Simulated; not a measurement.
# H4Se8, LDA: a self-consistent calculation at fixed positions

Program: an electronic-structure code (development build), plane waves with its own PAW datasets. The cell is a known structure type with other elements put in, at an estimated volume, with no exact symmetry. It was generated, and needn't be a real material.

## Input

Lengths are in Å, energies in eV and positions fractional. Keys for the starting density, mixing and convergence are left out.

```yaml
crystal:
  lattice:
    - [5.60885396, 0.00227221, -0.00063353]
    - [0.00227221, 5.60118934, 0.00312021]
    - [-0.00063353, 0.00312021, 5.60430362]
  atoms:
    - { symbol: H, position: [0.99425, 0.982323, 0.017269] }
    - { symbol: H, position: [0.504033, 0.988196, 0.519257] }
    - { symbol: H, position: [0.496163, 0.491145, 0.011317] }
    - { symbol: H, position: [0.969717, 0.48529, 0.491114] }
    - { symbol: Se, position: [0.368662, 0.406989, 0.37928] }
    - { symbol: Se, position: [0.114174, 0.593552, 0.862593] }
    - { symbol: Se, position: [0.858621, 0.119928, 0.602112] }
    - { symbol: Se, position: [0.582894, 0.898996, 0.09632] }
    - { symbol: Se, position: [0.624449, 0.627539, 0.624574] }
    - { symbol: Se, position: [0.882019, 0.411051, 0.120153] }
    - { symbol: Se, position: [0.11604, 0.889558, 0.380647] }
    - { symbol: Se, position: [0.414072, 0.147575, 0.881668] }
kpoints:
  mp_grid: { grid: [3, 3, 3], shift: [0.0, 0.0, 0.0] }
magnetization:
  spin_polarized: false
scf:
  occupations: { method: methfessel_paxton, width: 0.2231 }
  lower_state_search: "off"
hamiltonian:
  pseudopotentials: { kind: paw }
  xc: lda
basis:
  ecutwfc: 420
```

## Result

- Free energy: -43120.8248 eV per cell, -3593.4021 eV per atom (its zero depends on the PAW datasets)
- Energy extrapolated to zero smearing: -43120.8206 eV per cell
- Valence electrons: 132
- k-points at the start of the run: 14
- Spin: not polarised

Electrons near each atom are the smooth valence density's integral over a sphere (radii in Å: H 0.66, Se 1.40). The spheres may overlap, only waves up to 11 Å⁻¹ are summed, and the values aren't ionic charges.

| Atom | Electrons |
|---|---|
| H 1 | 0.45 |
| H 2 | 0.46 |
| H 3 | 0.47 |
| H 4 | 0.46 |
| Se 5 | 14.94 |
| Se 6 | 15.03 |
| Se 7 | 14.94 |
| Se 8 | 15.21 |
| Se 9 | 14.95 |
| Se 10 | 15.06 |
| Se 11 | 14.92 |
| Se 12 | 15.24 |

Long-wave Fourier components of the smooth valence density, as its integral over the cell times exp(-iG·r), in electrons:

| h k l | d, Å | Re | Im |
|---|---|---|---|
| 1 0 0 | 5.609 | -3.45 | 1.33 |
| 0 0 1 | 5.604 | -0.43 | 1.52 |
| 0 1 0 | 5.601 | -4.30 | -0.82 |
| 1 1 0 | 3.965 | -3.87 | 4.33 |
| 1 0 -1 | 3.965 | -0.56 | 2.25 |
| 1 0 1 | 3.964 | -8.73 | -2.65 |
| 0 1 1 | 3.964 | -0.60 | -3.13 |
| 1 -1 0 | 3.962 | -5.44 | 1.62 |
| 0 1 -1 | 3.959 | -1.93 | -0.65 |
| 1 1 1 | 3.238 | -42.0 | -2.82 |
| 1 -1 -1 | 3.236 | -32.4 | -2.90 |
| 1 1 -1 | 3.236 | -32.2 | 3.94 |
| 1 -1 1 | 3.234 | -35.8 | -3.77 |
| 2 0 0 | 2.804 | 12.9 | 0.32 |

This state isn't known to be the ground state.
